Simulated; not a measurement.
# Nb12Ge4, BLYP: a self-consistent calculation at fixed positions

Program: an electronic-structure code (development build), plane waves with its own PAW datasets. The cell is a known structure type with other elements put in, at an estimated volume. It was generated, and needn't be a real material.

## Input

Lengths are in Å, energies in eV and positions fractional. Keys for the starting density, mixing and convergence are left out.

```yaml
crystal:
  lattice:
    - [5.75821258, 0.0, 4.60636784]
    - [-2.87910629, 4.98675944, 0.0]
    - [5.75821258, 0.0, -4.60636784]
  atoms:
    - { symbol: Nb, position: [0.045, 0.68, 0.795] }
    - { symbol: Nb, position: [0.545, 0.68, 0.295] }
    - { symbol: Nb, position: [0.455, 0.84, 0.705] }
    - { symbol: Nb, position: [0.955, 0.84, 0.205] }
    - { symbol: Nb, position: [0.285, 0.16, 0.035] }
    - { symbol: Nb, position: [0.785, 0.16, 0.535] }
    - { symbol: Nb, position: [0.455, 0.32, 0.705] }
    - { symbol: Nb, position: [0.955, 0.32, 0.205] }
    - { symbol: Nb, position: [0.045, 0.16, 0.795] }
    - { symbol: Nb, position: [0.545, 0.16, 0.295] }
    - { symbol: Nb, position: [0.215, 0.84, 0.465] }
    - { symbol: Nb, position: [0.715, 0.84, 0.965] }
    - { symbol: Ge, position: [0.29165, 0.6667, 0.04165] }
    - { symbol: Ge, position: [0.79165, 0.6667, 0.54165] }
    - { symbol: Ge, position: [0.2083, 0.3333, 0.4583] }
    - { symbol: Ge, position: [0.7083, 0.3333, 0.9583] }
kpoints:
  mp_grid: { grid: [3, 4, 3], shift: [0.0, 0.5, 0.0] }
magnetization:
  spin_polarized: false
scf:
  occupations: { method: fermi_dirac }
hamiltonian:
  pseudopotentials: { kind: paw }
  xc: blyp
basis:
  ecutwfc: 420
```

## Result

- Free energy: -72001.4649 eV per cell, -4500.0916 eV per atom (its zero depends on the PAW datasets)
- Energy extrapolated to zero smearing: -72001.2014 eV per cell
- Valence electrons: 212
- k-points at the start of the run: 12
- Spin: not polarised

Electrons near each atom are the smooth valence density's integral over a sphere (radii in Å: Nb 1.40, Ge 1.40). The spheres may overlap, only waves up to 11 Å⁻¹ are summed, and the values aren't ionic charges.

| Atom | Electrons |
|---|---|
| Nb 1 | 11.65 |
| Nb 2 | 11.65 |
| Nb 3 | 11.65 |
| Nb 4 | 11.65 |
| Nb 5 | 11.65 |
| Nb 6 | 11.65 |
| Nb 7 | 11.65 |
| Nb 8 | 11.65 |
| Nb 9 | 11.65 |
| Nb 10 | 11.65 |
| Nb 11 | 11.65 |
| Nb 12 | 11.65 |
| Ge 13 | 13.26 |
| Ge 14 | 13.26 |
| Ge 15 | 13.26 |
| Ge 16 | 13.26 |

Long-wave Fourier components of the smooth valence density, as the integral over the cell of the density times exp(-iG·r), in electrons:

| h k l | d, Å | Re | Im |
|---|---|---|---|
| 0 1 0 | 4.987 | 2.32 | 0.00 |
| 1 0 1 | 4.987 | 2.30 | -0.01 |
| 1 -1 1 | 4.987 | 2.30 | -0.01 |
| 1 1 -1 | 3.384 | 11.7 | 0.00 |
| 1 -1 -1 | 3.384 | -11.7 | 0.00 |
| 0 0 2 | 3.384 | 11.7 | 0.01 |
| 0 1 -2 | 3.384 | -11.7 | 0.01 |
| 2 0 0 | 3.384 | -11.7 | -0.01 |
| 2 -1 0 | 3.384 | 11.7 | 0.01 |
| 1 1 1 | 2.879 | 12.5 | 0.01 |
| 1 -2 1 | 2.879 | 12.5 | 0.01 |
| 2 -1 2 | 2.879 | 12.5 | 0.02 |
| 0 2 0 | 2.493 | -49.7 | 0.00 |
| 2 0 2 | 2.493 | -49.7 | -0.01 |

This state isn't known to be the ground state.
